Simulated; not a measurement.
# Ge2BLi4, r2SCAN: a self-consistent calculation at fixed positions

Program: an electronic-structure code (development build), plane waves with its own PAW datasets. The cell is strained, with displaced atoms. It was generated, and needn't be a real material.

## Input

Lengths are in Å, energies in eV and positions fractional. Keys for the starting density, mixing and convergence are left out.

```yaml
crystal:
  lattice:
    - [4.240346, 0.003242, -0.03081]
    - [-2.117365, 3.852601, 0.03963]
    - [-2.161418, 1.321416, 6.063181]
  atoms:
    - { symbol: Ge, position: [0.407616, 0.596461, 0.21584] }
    - { symbol: Ge, position: [0.272775, 0.732466, 0.805814] }
    - { symbol: B, position: [0.126766, 0.870443, 0.378596] }
    - { symbol: Li, position: [0.829442, 0.155705, 0.509273] }
    - { symbol: Li, position: [0.699377, 0.298516, 0.10361] }
    - { symbol: Li, position: [0.006017, 0.000561, 0.997253] }
    - { symbol: Li, position: [0.53815, 0.457913, 0.616439] }
kpoints:
  mp_grid: { grid: [5, 5, 3], shift: [0.0, 0.5, 0.0] }
magnetization:
  spin_polarized: false
scf:
  occupations: { method: fermi_dirac, width: 0.0954 }
  lower_state_search: "off"
hamiltonian:
  pseudopotentials: { kind: paw }
  xc: r2scan
basis:
  ecutwfc: 500
```

## Result

- Free energy: -9581.9074 eV per cell, -1368.8439 eV per atom (its zero depends on the PAW datasets)
- Energy extrapolated to zero smearing: -9581.8741 eV per cell
- Valence electrons: 43
- k-points at the start of the run: 38
- Spin: not polarised

Electrons near each atom are the smooth valence density's integral over a sphere (radii in Å: Ge 1.40, B 1.15, Li 1.40). The spheres may overlap, only waves up to 11 Å⁻¹ are summed, and the values aren't ionic charges.

| Atom | Electrons |
|---|---|
| Ge 1 | 12.99 |
| Ge 2 | 12.97 |
| B 3 | 2.26 |
| Li 4 | 2.70 |
| Li 5 | 2.86 |
| Li 6 | 2.87 |
| Li 7 | 2.83 |

Long-wave Fourier components of the smooth valence density, as its integral over the cell times exp(-iG·r), in electrons:

| h k l | d, Å | Re | Im |
|---|---|---|---|
| 0 0 1 | 6.039 | 5.38 | -1.72 |
| 0 1 0 | 3.760 | -8.26 | 14.1 |
| 1 -1 -1 | 3.650 | -8.13 | 13.7 |
| 1 0 0 | 3.637 | -8.85 | -13.6 |
| 0 1 1 | 3.563 | -5.09 | 10.3 |
| 1 0 -1 | 3.447 | -5.19 | -10.1 |
| 1 -1 0 | 3.413 | -4.98 | 10.2 |
| 0 0 2 | 3.019 | -11.9 | -0.10 |
| 0 1 -1 | 2.917 | 2.64 | -1.09 |
| 1 -1 -2 | 2.898 | 2.87 | -1.26 |
| 1 0 1 | 2.865 | 2.80 | 0.83 |
| 0 1 2 | 2.657 | 3.32 | -8.07 |
| 1 0 -2 | 2.603 | 3.47 | 7.89 |
| 1 -1 1 | 2.569 | 3.21 | -7.90 |

This state isn't known to be the ground state.
